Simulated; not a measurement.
# Cl2Se2Pb2, LC-ωPBE: a self-consistent calculation at fixed positions

Program: an electronic-structure code (development build), plane waves with its own PAW datasets. The cell is a known structure type with other elements put in, at an estimated volume. It was generated, and needn't be a real material.

## Input

Lengths are in Å, energies in eV and positions fractional. Keys for the starting density, mixing and convergence are left out.

```yaml
crystal:
  lattice:
    - [4.451519, 0.0, 0.0]
    - [0.0, 4.451519, 0.0]
    - [0.0, 0.0, 7.545325]
  atoms:
    - { symbol: Cl, position: [0.0, 0.5, 0.635] }
    - { symbol: Cl, position: [0.5, 0.0, 0.365] }
    - { symbol: Se, position: [0.0, 0.0, 0.0] }
    - { symbol: Se, position: [0.5, 0.5, 0.0] }
    - { symbol: Pb, position: [0.0, 0.5, 0.18] }
    - { symbol: Pb, position: [0.5, 0.0, 0.82] }
kpoints:
  mp_grid: { grid: [2, 2, 1], shift: [0, 0, 0] }
magnetization:
  spin_polarized: false
scf:
  occupations: { method: gaussian, width: 0.194 }
hamiltonian:
  pseudopotentials: { kind: paw }
  xc: lc_wpbe
basis:
  ecutwfc: 420
```

## Result

The hybrid ran on the mesh above. Its free energy and density were then corrected to a 4×4×3 mesh, by adding the change that a PBE run showed between the two meshes.

- Free energy: -36890.6921 eV per cell, -6148.4487 eV per atom (its zero depends on the PAW datasets)
- Valence electrons: 74
- k-points at the start of the run: 3
- Spin: not polarised

Electrons near each atom are the smooth valence density's integral over a sphere (radii in Å: Cl 1.28, Se 1.40, Pb 1.40). The spheres may overlap, only waves up to 11 Å⁻¹ are summed, and the values aren't ionic charges.

| Atom | Electrons |
|---|---|
| Cl 1 | 6.15 |
| Cl 2 | 6.15 |
| Se 3 | 15.27 |
| Se 4 | 15.27 |
| Pb 5 | 12.04 |
| Pb 6 | 12.04 |

Long-wave Fourier components of the smooth valence density, as its integral over the cell times exp(-iG·r), in electrons:

| h k l | d, Å | Re | Im |
|---|---|---|---|
| 0 0 1 | 7.545 | 31.7 | 0.00 |
| 0 1 1 | 3.834 | 0.00 | 9.44 |
| 0 1 -1 | 3.834 | 0.00 | -9.44 |
| 1 0 1 | 3.834 | 0.00 | -9.44 |
| 1 0 -1 | 3.834 | 0.00 | 9.44 |
| 0 0 2 | 3.773 | 12.0 | 0.00 |
| 1 1 0 | 3.148 | -0.68 | 0.00 |
| 1 -1 0 | 3.148 | -0.68 | 0.00 |
| 1 1 1 | 2.905 | 19.6 | 0.00 |
| 1 1 -1 | 2.905 | 19.6 | 0.00 |
| 1 -1 1 | 2.905 | 19.6 | 0.00 |
| 1 -1 -1 | 2.905 | 19.6 | 0.00 |
| 0 1 2 | 2.878 | 0.00 | 17.6 |
| 0 1 -2 | 2.878 | 0.00 | -17.6 |

This state isn't known to be the ground state.
